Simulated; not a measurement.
# Ca2In4Ge4, revPBE with spin-orbit coupling: a self-consistent calculation at fixed positions

Program: an electronic-structure code (development build), plane waves with its own PAW datasets. The cell is a known structure type with other elements put in, at an estimated volume. It was generated, and needn't be a real material.

## Input

Lengths are in Å, energies in eV and positions fractional. Keys for the starting density, mixing and convergence are left out.

```yaml
crystal:
  lattice:
    - [1.992304, 3.450768, 0.0]
    - [-1.992304, 3.450768, 0.0]
    - [0.0, 0.0, 17.246164]
  atoms:
    - { symbol: Ca, position: [0.0, 0.0, 0.5] }
    - { symbol: Ca, position: [0.0, 0.0, 0.0] }
    - { symbol: In, position: [0.6667, 0.6666, 0.32934] }
    - { symbol: In, position: [0.3334, 0.3333, 0.82934] }
    - { symbol: In, position: [0.6667, 0.6666, 0.17066] }
    - { symbol: In, position: [0.3333, 0.3333, 0.67066] }
    - { symbol: Ge, position: [0.3333, 0.3334, 0.39679] }
    - { symbol: Ge, position: [0.6666, 0.6667, 0.89679] }
    - { symbol: Ge, position: [0.3333, 0.3334, 0.10321] }
    - { symbol: Ge, position: [0.6667, 0.6667, 0.60321] }
kpoints:
  mp_grid: { grid: [5, 5, 1], shift: [0.0, 0.0, 0.0] }
magnetization:
  noncollinear: true
  spin_orbit: true
scf:
  occupations: { method: fermi_dirac }
hamiltonian:
  pseudopotentials: { kind: paw_fr }
  xc: revpbe
basis:
  ecutwfc: 420
```

## Result

- Free energy: -43259.1560 eV per cell, -4325.9156 eV per atom (its zero depends on the PAW datasets)
- Energy extrapolated to zero smearing: -43259.0353 eV per cell
- Valence electrons: 128
- k-points at the start of the run: 9
- Spin: spinor wavefunctions, with every site's spin moment under 0.01 μB

Electrons near each atom are the smooth valence density's integral over a sphere (radii in Å: Ca 1.40, In 1.40, Ge 1.40). The spheres may overlap, only waves up to 11 Å⁻¹ are summed, and the values aren't ionic charges.

| Atom | Electrons |
|---|---|
| Ca 1 | 8.54 |
| Ca 2 | 8.54 |
| In 3 | 11.66 |
| In 4 | 11.66 |
| In 5 | 11.66 |
| In 6 | 11.66 |
| Ge 7 | 13.10 |
| Ge 8 | 13.10 |
| Ge 9 | 13.10 |
| Ge 10 | 13.10 |

Long-wave Fourier components of the smooth valence density, as its integral over the cell times exp(-iG·r), in electrons:

| h k l | d, Å | Re | Im |
|---|---|---|---|
| 0 0 2 | 8.623 | 6.49 | 0.00 |
| 0 0 4 | 4.311 | -40.6 | 0.00 |
| 0 1 0 | 3.451 | -25.4 | 0.00 |
| 1 1 0 | 3.451 | -25.4 | 0.00 |
| 1 0 0 | 3.451 | -25.4 | 0.00 |
| 0 1 1 | 3.384 | 3.61 | 0.01 |
| 0 1 -1 | 3.384 | -3.61 | -0.01 |
| 1 1 1 | 3.384 | -3.61 | -0.01 |
| 1 1 -1 | 3.384 | 3.62 | 0.01 |
| 1 0 1 | 3.384 | 3.61 | -0.01 |
| 1 0 -1 | 3.384 | -3.62 | 0.01 |
| 0 1 2 | 3.204 | 15.0 | 0.00 |
| 0 1 -2 | 3.204 | 15.0 | 0.00 |
| 1 1 2 | 3.204 | 15.0 | 0.01 |

This state isn't known to be the ground state.
